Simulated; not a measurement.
# TaTe3, a composed functional: a self-consistent calculation at fixed positions

Program: an electronic-structure code (development build), plane waves with its own PAW datasets. The cell is a known structure type with other elements put in, at an estimated volume. It was generated, and needn't be a real material.

## Input

Lengths are in Å, energies in eV and positions fractional. Keys for the starting density, mixing and convergence are left out.

```yaml
crystal:
  lattice:
    - [4.341377, 2.506499, 1.765005]
    - [-4.341377, 2.506499, 1.765005]
    - [0.0, -5.012987, 1.765005]
  atoms:
    - { symbol: Ta, position: [0.0, 0.0, 0.0] }
    - { symbol: Te, position: [0.5085, 0.0069, 0.5085] }
    - { symbol: Te, position: [0.5085, 0.5085, 0.0069] }
    - { symbol: Te, position: [0.0069, 0.5085, 0.5085] }
kpoints:
  mp_grid: { grid: [4, 4, 4], shift: [0.5, 0.5, 0.5] }
magnetization:
  spin_polarized: false
scf:
  occupations: { method: fermi_dirac }
  lower_state_search: "off"
hamiltonian:
  pseudopotentials: { kind: paw }
  xc: { exchange: { rpw86: 0.77, pbe: 0.23 }, correlation: lyp }
basis:
  ecutwfc: 420
```

## Result

- Free energy: -31019.6558 eV per cell, -7754.9139 eV per atom (its zero depends on the PAW datasets)
- Energy extrapolated to zero smearing: -31019.5436 eV per cell
- Valence electrons: 61
- k-points at the start of the run: 10
- Spin: not polarised

Electrons near each atom are the smooth valence density's integral over a sphere (radii in Å: Ta 1.40, Te 1.40). The spheres may overlap, only waves up to 11 Å⁻¹ are summed, and the values aren't ionic charges.

| Atom | Electrons |
|---|---|
| Ta 1 | 10.91 |
| Te 2 | 14.12 |
| Te 3 | 14.12 |
| Te 4 | 14.12 |

Long-wave Fourier components of the smooth valence density, as its integral over the cell times exp(-iG·r), in electrons:

| h k l | d, Å | Re | Im |
|---|---|---|---|
| 1 -1 0 | 4.341 | -2.97 | 0.00 |
| 0 1 -1 | 4.341 | -2.97 | 0.00 |
| 1 0 -1 | 4.341 | -2.97 | 0.00 |
| 0 0 1 | 4.329 | -2.95 | 0.78 |
| 0 1 0 | 4.329 | -2.95 | 0.78 |
| 1 0 0 | 4.329 | -2.95 | 0.78 |
| 1 1 -1 | 3.066 | 35.3 | -1.43 |
| 1 -1 1 | 3.066 | 35.3 | -1.43 |
| 1 -1 -1 | 3.066 | 35.3 | 1.43 |
| 1 1 -2 | 2.506 | -2.79 | -0.32 |
| 1 -2 1 | 2.506 | -2.79 | -0.32 |
| 2 -1 -1 | 2.506 | -2.79 | 0.32 |
| 0 2 -1 | 2.504 | -2.79 | 0.19 |
| 2 0 -1 | 2.504 | -2.79 | 0.19 |

This state isn't known to be the ground state.
